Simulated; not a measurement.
# O6Cr2, PBE: a self-consistent calculation at fixed positions

Program: an electronic-structure code (development build), plane waves with its own PAW datasets. The cell is strained, with displaced atoms. It was generated, and needn't be a real material.

## Input

Lengths are in Å, energies in eV and positions fractional. Keys for the starting density, mixing and convergence are left out.

```yaml
crystal:
  lattice:
    - [2.46192992, 4.24371916, -0.01545479]
    - [2.3641551, -4.18899862, 0.02097329]
    - [-0.00661783, 0.02444858, -5.62784411]
  atoms:
    - { symbol: O, position: [0.12721637, 0.46065294, 0.74630191] }
    - { symbol: O, position: [0.4807778, 0.13925653, 0.26638402] }
    - { symbol: Cr, position: [0.88251137, 0.09714761, 0.74813837] }
    - { symbol: Cr, position: [0.09409765, 0.90397067, 0.25206573] }
    - { symbol: O, position: [0.88495484, 0.88025157, 0.0063115] }
    - { symbol: O, position: [0.83862954, 0.8419532, 0.49357353] }
    - { symbol: O, position: [0.67541039, 0.19670207, 0.74956185] }
    - { symbol: O, position: [0.23897153, 0.66423724, 0.25921744] }
kpoints:
  mp_grid: { grid: [4, 4, 3], shift: [0.0, 0.5, 0.5] }
magnetization:
  spin_polarized: false
scf:
  occupations: { method: fermi_dirac }
  lower_state_search: "off"
hamiltonian:
  pseudopotentials: { kind: paw }
  xc: pbe
basis:
  ecutwfc: 420
```

## Result

- Free energy: -10151.8056 eV per cell, -1268.9757 eV per atom (its zero depends on the PAW datasets)
- Energy extrapolated to zero smearing: -10151.7731 eV per cell
- Valence electrons: 64
- k-points at the start of the run: 24
- Spin: not polarised

Electrons near each atom are the smooth valence density's integral over a sphere (radii in Å: O 0.95, Cr 1.40). The spheres may overlap, only waves up to 11 Å⁻¹ are summed, and the values aren't ionic charges.

| Atom | Electrons |
|---|---|
| O 1 | 5.76 |
| O 2 | 5.58 |
| Cr 3 | 17.93 |
| Cr 4 | 16.20 |
| O 5 | 5.76 |
| O 6 | 5.69 |
| O 7 | 6.36 |
| O 8 | 5.59 |

Long-wave Fourier components of the smooth valence density, as its integral over the cell times exp(-iG·r), in electrons:

| h k l | d, Å | Re | Im |
|---|---|---|---|
| 0 0 1 | 5.628 | -1.34 | -0.52 |
| 1 0 0 | 4.230 | 20.2 | 4.18 |
| 1 -1 0 | 4.215 | 1.74 | 2.27 |
| 0 1 0 | 4.147 | 21.6 | 2.21 |
| 1 -1 1 | 3.388 | -23.5 | -2.10 |
| 1 0 1 | 3.385 | -16.6 | 3.95 |
| 1 0 -1 | 3.378 | 19.1 | -4.96 |
| 1 -1 -1 | 3.360 | 24.4 | 2.00 |
| 0 1 -1 | 3.349 | -16.8 | 3.33 |
| 0 1 1 | 3.328 | 18.0 | -4.45 |
| 0 0 2 | 2.814 | -25.8 | 1.14 |
| 2 -1 0 | 2.453 | 5.25 | 12.2 |
| 1 1 0 | 2.413 | 14.2 | 17.6 |
| 1 -2 0 | 2.405 | 4.30 | -14.7 |

This state isn't known to be the ground state.
